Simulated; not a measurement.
# O12Ni2Mo2Sr4, PBE +U: a self-consistent calculation at fixed positions

Program: an electronic-structure code (development build), plane waves with its own PAW datasets. The cell matches entry 4031530 of the Crystallography Open Database, at 1.010 times its volume per atom.

## Input

Lengths are in Å, energies in eV and positions fractional. Keys for the starting density, mixing and convergence are left out.

```yaml
crystal:
  lattice:
    - [-2.78417532, 2.78417532, 3.96125123]
    - [5.56835063, -5.56835063, 7.92250246]
    - [2.78417532, 2.78417532, -3.96125123]
  atoms:
    - { symbol: O, position: [0.2426, 0.1213, 0.0], spin: 0.0 }
    - { symbol: O, position: [0.2426, 0.6213, 0.0], spin: 0.0 }
    - { symbol: O, position: [0.7574, 0.3787, 0.0], spin: 0.0 }
    - { symbol: O, position: [0.7574, 0.8787, 0.0], spin: 0.0 }
    - { symbol: Ni, position: [0.5, 0.25, 0.0], spin: 2.0 }
    - { symbol: Ni, position: [0.5, 0.75, 0.0], spin: -2.0 }
    - { symbol: Mo, position: [0.0, 0.0, 0.0], spin: 2.0 }
    - { symbol: Mo, position: [0.0, 0.5, 0.0], spin: -2.0 }
    - { symbol: Sr, position: [0.75, 0.125, 0.5], spin: 0.0 }
    - { symbol: Sr, position: [0.75, 0.625, 0.5], spin: 0.0 }
    - { symbol: Sr, position: [0.25, 0.375, 0.5], spin: 0.0 }
    - { symbol: Sr, position: [0.25, 0.875, 0.5], spin: 0.0 }
    - { symbol: O, position: [0.2187, 0.13445, 0.4876], spin: 0.0 }
    - { symbol: O, position: [0.2187, 0.63445, 0.4876], spin: 0.0 }
    - { symbol: O, position: [0.2689, 0.39065, 0.0502], spin: 0.0 }
    - { symbol: O, position: [0.2689, 0.89065, 0.0502], spin: 0.0 }
    - { symbol: O, position: [0.7813, 0.36555, 0.5124], spin: 0.0 }
    - { symbol: O, position: [0.7813, 0.86555, 0.5124], spin: 0.0 }
    - { symbol: O, position: [0.7311, 0.10935, 0.9498], spin: 0.0 }
    - { symbol: O, position: [0.7311, 0.60935, 0.9498], spin: 0.0 }
kpoints:
  mp_grid: { grid: [4, 2, 5], shift: [0.0, 0.0, 0.0] }
magnetization:
  spin_polarized: true
scf:
  occupations: { method: fermi_dirac }
hamiltonian:
  pseudopotentials: { kind: paw }
  xc: pbe
  hubbard: { projectors: atomic, sites: [{ species: Ni, l: d, u_eff: 6.54 }] }
basis:
  ecutwfc: 420
```

## Result

- Free energy: -42589.1940 eV per cell, -2129.4597 eV per atom (its zero depends on the PAW datasets)
- Energy extrapolated to zero smearing: -42589.1940 eV per cell
- Valence electrons: 176
- k-points at the start of the run: 22
- Spin: collinear
- Total spin moment of the cell: about 0.0 μB

Electrons near each atom are the smooth valence density's integral over a sphere (radii in Å: O 0.95, Ni 1.38, Mo 1.40, Sr 1.40). The spheres may overlap, only waves up to 11 Å⁻¹ are summed, and the values aren't ionic charges. The spin moments are the program's own, from other spheres that don't overlap.

| Atom | Electrons | Spin moment, μB |
|---|---|---|
| O 1 | 5.73 | 0.03 |
| O 2 | 5.73 | -0.03 |
| O 3 | 5.73 | 0.03 |
| O 4 | 5.73 | -0.03 |
| Ni 5 | 17.78 | 1.69 |
| Ni 6 | 17.78 | -1.69 |
| Mo 7 | 13.72 | 0.00 |
| Mo 8 | 13.72 | 0.00 |
| Sr 9 | 8.03 | 0.00 |
| Sr 10 | 8.03 | 0.00 |
| Sr 11 | 8.03 | 0.00 |
| Sr 12 | 8.03 | 0.00 |
| O 13 | 5.73 | 0.02 |
| O 14 | 5.73 | -0.02 |
| O 15 | 5.73 | 0.03 |
| O 16 | 5.73 | -0.03 |
| O 17 | 5.73 | 0.02 |
| O 18 | 5.73 | -0.02 |
| O 19 | 5.73 | 0.03 |
| O 20 | 5.73 | -0.03 |

Long-wave Fourier components of the smooth valence density, as its integral over the cell times exp(-iG·r), in electrons:

| h k l | d, Å | Re | Im |
|---|---|---|---|
| 1 0 0 | 4.556 | -7.93 | 0.00 |
| 0 2 -1 | 4.556 | -7.93 | 0.00 |
| 1 0 -1 | 4.556 | -7.93 | 0.00 |
| 0 2 0 | 4.556 | -7.93 | 0.00 |
| 1 2 -1 | 3.961 | 45.1 | 0.00 |
| 0 0 1 | 3.937 | 43.9 | 0.00 |
| 1 -2 0 | 3.937 | 43.9 | 0.00 |
| 1 2 0 | 2.793 | 38.8 | 0.00 |
| 1 2 -2 | 2.793 | 38.8 | 0.00 |
| 2 0 -1 | 2.793 | 38.8 | 0.00 |
| 0 4 -1 | 2.793 | 38.8 | 0.00 |
| 1 -2 1 | 2.784 | 41.3 | 0.00 |
| 1 -2 -1 | 2.784 | 41.3 | 0.00 |
| 2 2 -1 | 2.386 | -13.3 | 0.00 |

This state isn't known to be the ground state.
